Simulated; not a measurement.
# N8, a composed functional: a self-consistent calculation at fixed positions

Program: an electronic-structure code (development build), plane waves with its own PAW datasets. The cell is strained, with displaced atoms. It was generated, and needn't be a real material.

## Input

Lengths are in Å, energies in eV and positions fractional. Keys for the starting density, mixing and convergence are left out.

```yaml
crystal:
  lattice:
    - [5.52465043, 0.03212542, 0.01831308]
    - [0.03212542, 5.65934291, 0.00163003]
    - [0.01831308, 0.00163003, 5.63056316]
  atoms:
    - { symbol: "N", position: [0.04819163, 0.05186156, 0.05255073] }
    - { symbol: "N", position: [0.45203891, 0.9415496, 0.5484698] }
    - { symbol: "N", position: [0.56134846, 0.44206533, 0.95241663] }
    - { symbol: "N", position: [0.95348449, 0.55343427, 0.44049281] }
    - { symbol: "N", position: [0.94341033, 0.94937969, 0.9462769] }
    - { symbol: "N", position: [0.55225923, 0.05081154, 0.44530656] }
    - { symbol: "N", position: [0.44883321, 0.56135554, 0.05868089] }
    - { symbol: "N", position: [0.04426123, 0.45224584, 0.55666847] }
kpoints:
  mp_grid: { grid: [2, 2, 2], shift: [0, 0, 0] }
magnetization:
  spin_polarized: false
scf:
  occupations: { method: fermi_dirac }
hamiltonian:
  pseudopotentials: { kind: paw }
  xc: { preset: r2scan0, exx: 0.135 }
basis:
  ecutwfc: 500
```

## Result

The hybrid ran on the mesh above. Its free energy and density were then corrected to a 3×3×3 mesh, by adding the change that an r2SCAN run showed between the two meshes.

- Free energy: -3075.7316 eV per cell, -384.4665 eV per atom (its zero depends on the PAW datasets)
- Valence electrons: 40
- k-points at the start of the run: 8
- Spin: not polarised

Electrons near each atom are the smooth valence density's integral over a sphere (radii in Å: N 1.02). The spheres may overlap, only waves up to 11 Å⁻¹ are summed, and the values aren't ionic charges.

| Atom | Electrons |
|---|---|
| N 1 | 5.85 |
| N 2 | 5.88 |
| N 3 | 5.57 |
| N 4 | 5.93 |
| N 5 | 5.85 |
| N 6 | 5.88 |
| N 7 | 5.57 |
| N 8 | 5.93 |

Long-wave Fourier components of the smooth valence density, as its integral over the cell times exp(-iG·r), in electrons:

| h k l | d, Å | Re | Im |
|---|---|---|---|
| 0 1 0 | 5.659 | 0.10 | 0.40 |
| 0 0 1 | 5.630 | 0.06 | -0.49 |
| 1 0 0 | 5.524 | 0.18 | 0.65 |
| 0 1 1 | 3.993 | 0.29 | -0.15 |
| 0 1 -1 | 3.990 | -0.04 | -0.43 |
| 1 1 0 | 3.976 | -0.02 | -0.17 |
| 1 0 1 | 3.956 | -0.01 | 0.65 |
| 1 -1 0 | 3.930 | -0.64 | 0.25 |
| 1 0 -1 | 3.930 | 0.26 | -0.03 |
| 1 1 1 | 3.256 | 23.2 | -0.22 |
| 1 1 -1 | 3.240 | 23.1 | -0.09 |
| 1 -1 1 | 3.229 | 23.0 | -0.12 |
| 1 -1 -1 | 3.216 | 23.0 | -0.05 |
| 0 2 0 | 2.829 | 19.0 | -0.08 |

This state isn't known to be the ground state.
